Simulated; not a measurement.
# Fe2B2Tm, PBE: a self-consistent calculation at fixed positions

Program: an electronic-structure code (development build), plane waves with its own PAW datasets. The cell matches entry 1510692 of the Crystallography Open Database, at 1.037 times its volume per atom.

## Input

Lengths are in Å, energies in eV and positions fractional. Keys for the starting density, mixing and convergence are left out.

```yaml
crystal:
  lattice:
    - [0.0, 3.549784, 0.0]
    - [3.549784, 0.0, 0.0]
    - [1.774892, 1.774892, -4.727984]
  atoms:
    - { symbol: Fe, position: [0.75, 0.25, 0.5] }
    - { symbol: Fe, position: [0.25, 0.75, 0.5] }
    - { symbol: B, position: [0.375, 0.375, 0.25] }
    - { symbol: B, position: [0.625, 0.625, 0.75] }
    - { symbol: Tm, position: [0.0, 0.0, 0.0] }
kpoints:
  mp_grid: { grid: [5, 5, 4], shift: [0.0, 0.0, 0.0] }
magnetization:
  spin_polarized: false
scf:
  occupations: { method: fermi_dirac }
  lower_state_search: "off"
hamiltonian:
  pseudopotentials: { kind: paw }
  xc: pbe
basis:
  ecutwfc: 420
```

## Result

- Free energy: -22185.6223 eV per cell, -4437.1245 eV per atom (its zero depends on the PAW datasets)
- Energy extrapolated to zero smearing: -22185.3693 eV per cell
- Valence electrons: 61
- k-points at the start of the run: 33
- Spin: not polarised

Electrons near each atom are the smooth valence density's integral over a sphere (radii in Å: Fe 1.40, B 1.15, Tm 1.40). The spheres may overlap, only waves up to 11 Å⁻¹ are summed, and the values aren't ionic charges.

| Atom | Electrons |
|---|---|
| Fe 1 | 16.24 |
| Fe 2 | 16.24 |
| B 3 | 2.87 |
| B 4 | 2.87 |
| Tm 5 | 20.99 |

Long-wave Fourier components of the smooth valence density, as its integral over the cell times exp(-iG·r), in electrons:

| h k l | d, Å | Re | Im |
|---|---|---|---|
| 0 0 1 | 4.728 | -8.43 | 0.00 |
| 0 1 0 | 3.323 | 14.4 | 0.00 |
| 0 1 1 | 3.323 | 14.4 | 0.00 |
| 1 0 0 | 3.323 | 14.4 | 0.00 |
| 1 0 1 | 3.323 | 14.4 | 0.00 |
| 1 1 1 | 2.510 | -4.38 | 0.00 |
| 1 -1 0 | 2.510 | -4.38 | 0.00 |
| 0 0 2 | 2.364 | 31.0 | 0.00 |
| 0 1 2 | 2.357 | 14.6 | 0.00 |
| 0 1 -1 | 2.357 | 14.6 | 0.00 |
| 1 0 2 | 2.357 | 14.6 | 0.00 |
| 1 0 -1 | 2.357 | 14.6 | 0.00 |
| 1 1 0 | 2.217 | 31.1 | 0.00 |
| 1 1 2 | 2.217 | 31.1 | 0.00 |

This state isn't known to be the ground state.
